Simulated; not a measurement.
# Ho2Nb2O8V, PBE: a self-consistent calculation at fixed positions

Program: an electronic-structure code (development build), plane waves with its own PAW datasets. The cell is a crystal's, with a point defect. It was generated, and needn't be a real material.

## Input

Lengths are in Å, energies in eV and positions fractional. Keys for the starting density, mixing and convergence are left out.

```yaml
crystal:
  lattice:
    - [-0.356543, 0.000484, 5.318985]
    - [5.55667, -0.024965, 0.069644]
    - [2.574268, 5.706585, 2.69278]
  atoms:
    - { symbol: Ho, position: [0.872778, 0.14192, 0.265694] }
    - { symbol: Ho, position: [0.115027, 0.87625, 0.739346] }
    - { symbol: Nb, position: [0.354768, 0.616039, 0.289778] }
    - { symbol: Nb, position: [0.629892, 0.410656, 0.701181] }
    - { symbol: O, position: [0.487048, 0.301652, 0.440673] }
    - { symbol: O, position: [0.073381, 0.76638, 0.423475] }
    - { symbol: O, position: [0.525022, 0.714795, 0.558693] }
    - { symbol: O, position: [0.93854, 0.211823, 0.571299] }
    - { symbol: O, position: [0.805359, 0.443026, 0.937718] }
    - { symbol: O, position: [0.278938, 0.146216, 0.925318] }
    - { symbol: O, position: [0.205682, 0.546489, 0.081581] }
    - { symbol: O, position: [0.71575, 0.880428, 0.088758] }
    - { symbol: V, position: [0.467958, 0.300222, 0.117828] }
kpoints:
  mp_grid: { grid: [4, 4, 3], shift: [0.0, 0.5, 0.0] }
magnetization:
  spin_polarized: false
scf:
  occupations: { method: fermi_dirac }
  lower_state_search: "off"
hamiltonian:
  pseudopotentials: { kind: paw }
  xc: pbe
basis:
  ecutwfc: 420
```

## Result

- Free energy: -39202.4309 eV per cell, -3015.5716 eV per atom (its zero depends on the PAW datasets)
- Energy extrapolated to zero smearing: -39201.6876 eV per cell
- Valence electrons: 129
- k-points at the start of the run: 24
- Spin: not polarised

Electrons near each atom are the smooth valence density's integral over a sphere (radii in Å: Ho 1.40, Nb 1.40, O 0.95, V 1.40). The spheres may overlap, only waves up to 11 Å⁻¹ are summed, and the values aren't ionic charges.

| Atom | Electrons |
|---|---|
| Ho 1 | 19.03 |
| Ho 2 | 18.87 |
| Nb 3 | 12.01 |
| Nb 4 | 11.84 |
| O 5 | 5.72 |
| O 6 | 5.74 |
| O 7 | 5.76 |
| O 8 | 5.67 |
| O 9 | 5.80 |
| O 10 | 5.65 |
| O 11 | 5.69 |
| O 12 | 5.62 |
| V 13 | 13.39 |

Long-wave Fourier components of the smooth valence density, as its integral over the cell times exp(-iG·r), in electrons:

| h k l | d, Å | Re | Im |
|---|---|---|---|
| 0 0 1 | 5.719 | -1.03 | -8.89 |
| 0 1 0 | 5.010 | 0.19 | -11.0 |
| 0 1 1 | 4.975 | -16.5 | -4.89 |
| 1 0 0 | 4.827 | 2.29 | -1.84 |
| 1 0 1 | 4.825 | 2.36 | 4.97 |
| 1 -1 0 | 3.950 | 6.56 | -6.96 |
| 1 1 1 | 3.741 | 1.82 | 6.57 |
| 1 -1 1 | 3.260 | 38.5 | -3.43 |
| 1 -1 -1 | 3.241 | -35.0 | -7.85 |
| 0 1 -1 | 3.155 | 10.5 | -9.77 |
| 1 1 0 | 3.140 | 41.5 | 8.23 |
| 0 1 2 | 3.129 | -14.4 | 0.93 |
| 1 1 2 | 3.122 | -32.7 | 0.15 |
| 1 0 -1 | 3.100 | -9.98 | -8.07 |

This state isn't known to be the ground state.
